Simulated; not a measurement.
# F10Mg4Sb2, r2SCAN: a self-consistent calculation at fixed positions

Program: an electronic-structure code (development build), plane waves with its own PAW datasets. The cell is a known structure type with other elements put in, then strained and with its atoms displaced. It was generated, and needn't be a real material.

## Input

Lengths are in Å, energies in eV and positions fractional. Keys for the starting density, mixing and convergence are left out.

```yaml
crystal:
  lattice:
    - [5.362285, -0.119352, 0.081012]
    - [2.811791, -5.823814, -0.037907]
    - [-0.084216, -0.074466, -5.908115]
  atoms:
    - { symbol: F, position: [0.321237, 0.764041, 0.037808] }
    - { symbol: F, position: [0.688687, 0.219463, 0.542068] }
    - { symbol: F, position: [0.13698, 0.226402, 0.990831] }
    - { symbol: F, position: [0.890469, 0.762262, 0.470215] }
    - { symbol: F, position: [0.644974, 0.201088, 0.004055] }
    - { symbol: F, position: [0.295819, 0.782713, 0.484904] }
    - { symbol: F, position: [0.863579, 0.79038, 0.001364] }
    - { symbol: F, position: [0.098813, 0.217594, 0.553103] }
    - { symbol: Mg, position: [0.577789, 0.861946, 0.743329] }
    - { symbol: Mg, position: [0.442748, 0.14913, 0.264542] }
    - { symbol: Mg, position: [0.229343, 0.505412, 0.751754] }
    - { symbol: Mg, position: [0.773663, 0.491055, 0.249355] }
    - { symbol: Sb, position: [0.917709, 0.197277, 0.760636] }
    - { symbol: Sb, position: [0.081419, 0.83898, 0.246076] }
    - { symbol: F, position: [0.747048, 0.502539, 0.731272] }
    - { symbol: F, position: [0.2531, 0.526497, 0.27324] }
kpoints:
  mp_grid: { grid: [4, 3, 3], shift: [0.0, 0.0, 0.5] }
magnetization:
  spin_polarized: false
scf:
  occupations: { method: gaussian, width: 0.0463 }
  lower_state_search: "off"
hamiltonian:
  pseudopotentials: { kind: paw }
  xc: r2scan
total_charge: -1
basis:
  ecutwfc: 500
```

## Result

- Free energy: -28778.6896 eV per cell, -1798.6681 eV per atom (its zero depends on the PAW datasets)
- Energy extrapolated to zero smearing: -28778.6875 eV per cell
- Valence electrons: 141
- k-points at the start of the run: 19
- Spin: not polarised

Electrons near each atom are the smooth valence density's integral over a sphere (radii in Å: F 0.96, Mg 1.40, Sb 1.40). The spheres may overlap, only waves up to 11 Å⁻¹ are summed, and the values aren't ionic charges.

| Atom | Electrons |
|---|---|
| F 1 | 6.98 |
| F 2 | 7.00 |
| F 3 | 6.90 |
| F 4 | 6.89 |
| F 5 | 6.84 |
| F 6 | 6.99 |
| F 7 | 6.87 |
| F 8 | 7.09 |
| Mg 9 | 9.10 |
| Mg 10 | 9.16 |
| Mg 11 | 8.95 |
| Mg 12 | 8.97 |
| Sb 13 | 16.08 |
| Sb 14 | 15.54 |
| F 15 | 6.96 |
| F 16 | 6.94 |

Long-wave Fourier components of the smooth valence density, as its integral over the cell times exp(-iG·r), in electrons:

| h k l | d, Å | Re | Im |
|---|---|---|---|
| 0 0 1 | 5.904 | -1.04 | 0.55 |
| 0 1 0 | 5.758 | 0.97 | -0.42 |
| 1 1 0 | 4.944 | 10.1 | 1.56 |
| 1 0 0 | 4.774 | 14.7 | 0.46 |
| 0 1 1 | 4.180 | 16.1 | -2.42 |
| 0 1 -1 | 4.067 | -12.0 | 0.59 |
| 1 1 -1 | 3.821 | -17.9 | 5.63 |
| 1 0 -1 | 3.784 | 11.9 | -1.51 |
| 1 1 1 | 3.760 | 14.4 | -2.20 |
| 1 0 1 | 3.645 | -15.1 | 1.28 |
| 1 2 0 | 3.190 | -10.6 | 3.88 |
| 1 -1 0 | 3.055 | -11.2 | -0.33 |
| 0 0 2 | 2.952 | -15.6 | -3.44 |
| 0 2 0 | 2.879 | -28.2 | -1.33 |

This state isn't known to be the ground state.
